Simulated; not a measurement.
# GaHSnBa, PBE: a self-consistent calculation at fixed positions

Program: an electronic-structure code (development build), plane waves with its own PAW datasets. The cell matches entry 4124025 of the Crystallography Open Database, at 1.010 times its volume per atom.

## Input

Lengths are in Å, energies in eV and positions fractional. Keys for the starting density, mixing and convergence are left out.

```yaml
crystal:
  lattice:
    - [4.6065749, 0.0, 0.0]
    - [-2.30328745, 3.98941185, 0.0]
    - [0.0, 0.0, 5.44363232]
  atoms:
    - { symbol: Ga, position: [0.6667, 0.3333, 0.5877] }
    - { symbol: H, position: [0.6667, 0.3333, 0.9092] }
    - { symbol: Sn, position: [0.3333, 0.6667, 0.4594] }
    - { symbol: Ba, position: [0.0, 0.0, 0.0] }
kpoints:
  mp_grid: { grid: [5, 5, 4], shift: [0.0, 0.0, 0.5] }
magnetization:
  spin_polarized: false
scf:
  occupations: { method: methfessel_paxton, width: 0.0286 }
  lower_state_search: "off"
hamiltonian:
  pseudopotentials: { kind: paw }
  xc: pbe
basis:
  ecutwfc: 420
```

## Result

- Free energy: -15774.6756 eV per cell, -3943.6689 eV per atom (its zero depends on the PAW datasets)
- Energy extrapolated to zero smearing: -15774.6756 eV per cell
- Valence electrons: 38
- k-points at the start of the run: 30
- Spin: not polarised

Electrons near each atom are the smooth valence density's integral over a sphere (radii in Å: Ga 1.40, H 0.66, Sn 1.40, Ba 1.40). The spheres may overlap, only waves up to 11 Å⁻¹ are summed, and the values aren't ionic charges.

| Atom | Electrons |
|---|---|
| Ga 1 | 12.05 |
| H 2 | 0.66 |
| Sn 3 | 12.33 |
| Ba 4 | 7.34 |

Long-wave Fourier components of the smooth valence density, as its integral over the cell times exp(-iG·r), in electrons:

| h k l | d, Å | Re | Im |
|---|---|---|---|
| 0 0 1 | 5.444 | -13.4 | 3.53 |
| 1 0 0 | 3.989 | -5.53 | 0.95 |
| 0 1 0 | 3.989 | -5.53 | -0.95 |
| 1 -1 0 | 3.989 | -5.55 | -0.95 |
| 0 1 1 | 3.218 | 18.3 | -2.40 |
| 0 1 -1 | 3.218 | 5.17 | 0.70 |
| 1 0 1 | 3.218 | 5.17 | -0.70 |
| 1 0 -1 | 3.218 | 18.3 | 2.40 |
| 1 -1 1 | 3.218 | 18.3 | -2.40 |
| 1 -1 -1 | 3.218 | 5.18 | 0.70 |
| 0 0 2 | 2.722 | 13.4 | -3.44 |
| 1 1 0 | 2.303 | 16.2 | 0.00 |
| 2 -1 0 | 2.303 | 16.2 | 0.00 |
| 1 -2 0 | 2.303 | 16.2 | 0.00 |

This state isn't known to be the ground state.
